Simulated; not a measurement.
# NdAu2In, PBE: a self-consistent calculation at fixed positions

Program: an electronic-structure code (development build), plane waves with its own PAW datasets. The cell is a crystal's, with a point defect. It was generated, and needn't be a real material.

## Input

Lengths are in Å, energies in eV and positions fractional. Keys for the starting density, mixing and convergence are left out.

```yaml
crystal:
  lattice:
    - [0.000382, 3.554551, 3.517022]
    - [3.497302, 0.01624, 3.501164]
    - [3.525211, 3.566601, -0.011668]
  atoms:
    - { symbol: Nd, position: [0.97121, 0.935676, 0.052448] }
    - { symbol: Au, position: [0.194818, 0.259996, 0.242759] }
    - { symbol: Au, position: [0.776155, 0.724033, 0.724969] }
    - { symbol: In, position: [0.622384, 0.498921, 0.482554] }
kpoints:
  mp_grid: { grid: [5, 5, 5], shift: [0.0, 0.5, 0.0] }
magnetization:
  spin_polarized: false
scf:
  occupations: { method: fermi_dirac }
  lower_state_search: "off"
hamiltonian:
  pseudopotentials: { kind: paw }
  xc: pbe
basis:
  ecutwfc: 420
```

## Result

- Free energy: -39226.3031 eV per cell, -9806.5758 eV per atom (its zero depends on the PAW datasets)
- Energy extrapolated to zero smearing: -39226.0059 eV per cell
- Valence electrons: 65
- k-points at the start of the run: 63
- Spin: not polarised

Electrons near each atom are the smooth valence density's integral over a sphere (radii in Å: Nd 1.40, Au 1.40, In 1.40). The spheres may overlap, only waves up to 11 Å⁻¹ are summed, and the values aren't ionic charges.

| Atom | Electrons |
|---|---|
| Nd 1 | 11.70 |
| Au 2 | 18.05 |
| Au 3 | 17.97 |
| In 4 | 11.80 |

Long-wave Fourier components of the smooth valence density, as the integral over the cell of the density times exp(-iG·r), in electrons:

| h k l | d, Å | Re | Im |
|---|---|---|---|
| 0 0 1 | 4.091 | -2.53 | -4.13 |
| 1 1 1 | 4.073 | -1.26 | 7.39 |
| 1 0 0 | 4.073 | 9.32 | 8.85 |
| 0 1 0 | 4.048 | -4.48 | 3.32 |
| 1 0 1 | 3.552 | -11.0 | -11.5 |
| 1 1 0 | 3.515 | -13.4 | -5.24 |
| 0 1 1 | 3.511 | -9.53 | -2.37 |
| 1 1 2 | 2.507 | 28.7 | 2.97 |
| 2 1 1 | 2.500 | 22.6 | 1.97 |
| 0 1 -1 | 2.497 | 29.2 | 1.65 |
| 1 0 -1 | 2.494 | 26.6 | -2.53 |
| 1 -1 0 | 2.487 | 27.2 | -4.67 |
| 1 2 1 | 2.474 | 27.1 | 4.78 |
| 1 0 2 | 2.143 | -3.31 | 0.31 |

This state isn't known to be the ground state. Spin polarisation was switched off, and a magnetic state may lie much lower.
